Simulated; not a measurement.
# Au2Rb2I6, PBE: a self-consistent calculation at fixed positions

Program: an electronic-structure code (development build), plane waves with its own PAW datasets. The cell is strained, with displaced atoms. It was generated, and needn't be a real material.

## Input

Lengths are in Å, energies in eV and positions fractional. Keys for the starting density, mixing and convergence are left out.

```yaml
crystal:
  lattice:
    - [3.34434, 3.997129, 5.858868]
    - [3.494876, -4.138433, 5.867824]
    - [8.671995, -0.165585, 0.101134]
  atoms:
    - { symbol: Au, position: [0.988085, 0.001504, 0.008388] }
    - { symbol: Au, position: [0.513599, 0.495358, 0.482971] }
    - { symbol: Rb, position: [0.733696, 0.73859, 0.753926] }
    - { symbol: Rb, position: [0.269775, 0.265309, 0.230849] }
    - { symbol: I, position: [0.274006, 0.813413, 0.17684] }
    - { symbol: I, position: [0.20714, 0.735832, 0.817165] }
    - { symbol: I, position: [0.746526, 0.195038, 0.806991] }
    - { symbol: I, position: [0.8145, 0.272818, 0.16128] }
    - { symbol: I, position: [0.735215, 0.710634, 0.334879] }
    - { symbol: I, position: [0.265019, 0.293355, 0.655933] }
kpoints:
  mp_grid: { grid: [3, 3, 3], shift: [0.5, 0.5, 0.5] }
magnetization:
  spin_polarized: false
scf:
  occupations: { method: fermi_dirac }
  lower_state_search: "off"
hamiltonian:
  pseudopotentials: { kind: paw }
  xc: pbe
basis:
  ecutwfc: 420
```

## Result

- Free energy: -77917.3435 eV per cell, -7791.7344 eV per atom (its zero depends on the PAW datasets)
- Energy extrapolated to zero smearing: -77917.3404 eV per cell
- Valence electrons: 158
- k-points at the start of the run: 14
- Spin: not polarised

Electrons near each atom are the smooth valence density's integral over a sphere (radii in Å: Au 1.40, Rb 1.40, I 1.40). The spheres may overlap, only waves up to 11 Å⁻¹ are summed, and the values aren't ionic charges.

| Atom | Electrons |
|---|---|
| Au 1 | 17.92 |
| Au 2 | 17.81 |
| Rb 3 | 7.43 |
| Rb 4 | 7.43 |
| I 5 | 15.10 |
| I 6 | 15.07 |
| I 7 | 15.12 |
| I 8 | 15.12 |
| I 9 | 15.14 |
| I 10 | 15.11 |

Long-wave Fourier components of the smooth valence density, as the integral over the cell of the density times exp(-iG·r), in electrons:

| h k l | d, Å | Re | Im |
|---|---|---|---|
| 0 0 1 | 7.437 | 11.4 | -1.55 |
| 0 1 0 | 6.672 | -1.62 | -0.74 |
| 1 0 0 | 6.662 | 2.81 | 2.18 |
| 1 1 1 | 6.475 | 7.58 | -0.47 |
| 0 1 1 | 6.015 | 49.1 | 0.80 |
| 1 1 0 | 5.823 | 43.9 | -4.02 |
| 1 0 1 | 5.794 | 46.1 | 1.31 |
| 1 0 -1 | 4.410 | 25.7 | -1.28 |
| 0 1 -1 | 4.326 | 26.3 | -1.06 |
| 1 1 2 | 4.289 | 12.9 | 2.26 |
| 1 -1 0 | 4.066 | 15.9 | 1.77 |
| 1 2 1 | 3.989 | 12.1 | 1.09 |
| 2 1 1 | 3.919 | 13.2 | 0.86 |
| 0 1 2 | 3.808 | -26.7 | -7.05 |

This state isn't known to be the ground state.
